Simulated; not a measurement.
# CaBr6YCs2, LDA with spin-orbit coupling: a self-consistent calculation at fixed positions

Program: an electronic-structure code (development build), plane waves with its own PAW datasets. The cell is a known structure type with other elements put in, at an estimated volume. It was generated, and needn't be a real material.

## Input

Lengths are in Å, energies in eV and positions fractional. Keys for the starting density, mixing and convergence are left out.

```yaml
crystal:
  lattice:
    - [0.0, 5.691525, 5.691525]
    - [5.691525, 0.0, 5.691525]
    - [5.691525, 5.691525, 0.0]
  atoms:
    - { symbol: Ca, position: [0.5, 0.5, 0.5] }
    - { symbol: Br, position: [0.7554, 0.2446, 0.2446] }
    - { symbol: Br, position: [0.2446, 0.7554, 0.2446] }
    - { symbol: Br, position: [0.2446, 0.7554, 0.7554] }
    - { symbol: Br, position: [0.7554, 0.2446, 0.7554] }
    - { symbol: Br, position: [0.2446, 0.2446, 0.7554] }
    - { symbol: Br, position: [0.7554, 0.7554, 0.2446] }
    - { symbol: "Y", position: [0.0, 0.0, 0.0] }
    - { symbol: Cs, position: [0.25, 0.25, 0.25] }
    - { symbol: Cs, position: [0.75, 0.75, 0.75] }
kpoints:
  mp_grid: { grid: [3, 3, 3], shift: [0.0, 0.0, 0.0] }
magnetization:
  noncollinear: true
  spin_orbit: true
scf:
  occupations: { method: methfessel_paxton, width: 0.1896 }
hamiltonian:
  pseudopotentials: { kind: paw_fr }
  xc: lda
basis:
  ecutwfc: 420
```

## Result

- Free energy: -32720.0700 eV per cell, -3272.0070 eV per atom (its zero depends on the PAW datasets)
- Energy extrapolated to zero smearing: -32720.0708 eV per cell
- Valence electrons: 81
- k-points at the start of the run: 4
- Spin: spinor wavefunctions, with every site's spin moment under 0.01 μB

Electrons near each atom are the smooth valence density's integral over a sphere (radii in Å: Ca 1.40, Br 1.40, Y 1.40, Cs 1.40). The spheres may overlap, only waves up to 11 Å⁻¹ are summed, and the values aren't ionic charges.

| Atom | Electrons |
|---|---|
| Ca 1 | 8.45 |
| Br 2 | 6.10 |
| Br 3 | 6.10 |
| Br 4 | 6.10 |
| Br 5 | 6.10 |
| Br 6 | 6.10 |
| Br 7 | 6.10 |
| Y 8 | 8.94 |
| Cs 9 | 6.65 |
| Cs 10 | 6.65 |

Long-wave Fourier components of the smooth valence density, as its integral over the cell times exp(-iG·r), in electrons:

| h k l | d, Å | Re | Im |
|---|---|---|---|
| 0 0 1 | 6.572 | 1.77 | 0.00 |
| 0 1 0 | 6.572 | 1.77 | 0.00 |
| 1 0 0 | 6.572 | 1.77 | 0.00 |
| 1 1 1 | 6.572 | 1.77 | 0.00 |
| 0 1 1 | 5.691 | 15.0 | 0.00 |
| 1 0 1 | 5.691 | 15.0 | 0.00 |
| 1 1 0 | 5.691 | 15.0 | 0.00 |
| 0 1 -1 | 4.024 | 14.4 | 0.00 |
| 1 0 -1 | 4.024 | 14.4 | 0.00 |
| 1 1 2 | 4.024 | 14.4 | 0.00 |
| 1 2 1 | 4.024 | 14.4 | 0.00 |
| 1 -1 0 | 4.024 | 14.4 | 0.00 |
| 2 1 1 | 4.024 | 14.4 | 0.00 |
| 0 1 2 | 3.432 | -0.41 | 0.00 |

This state isn't known to be the ground state.
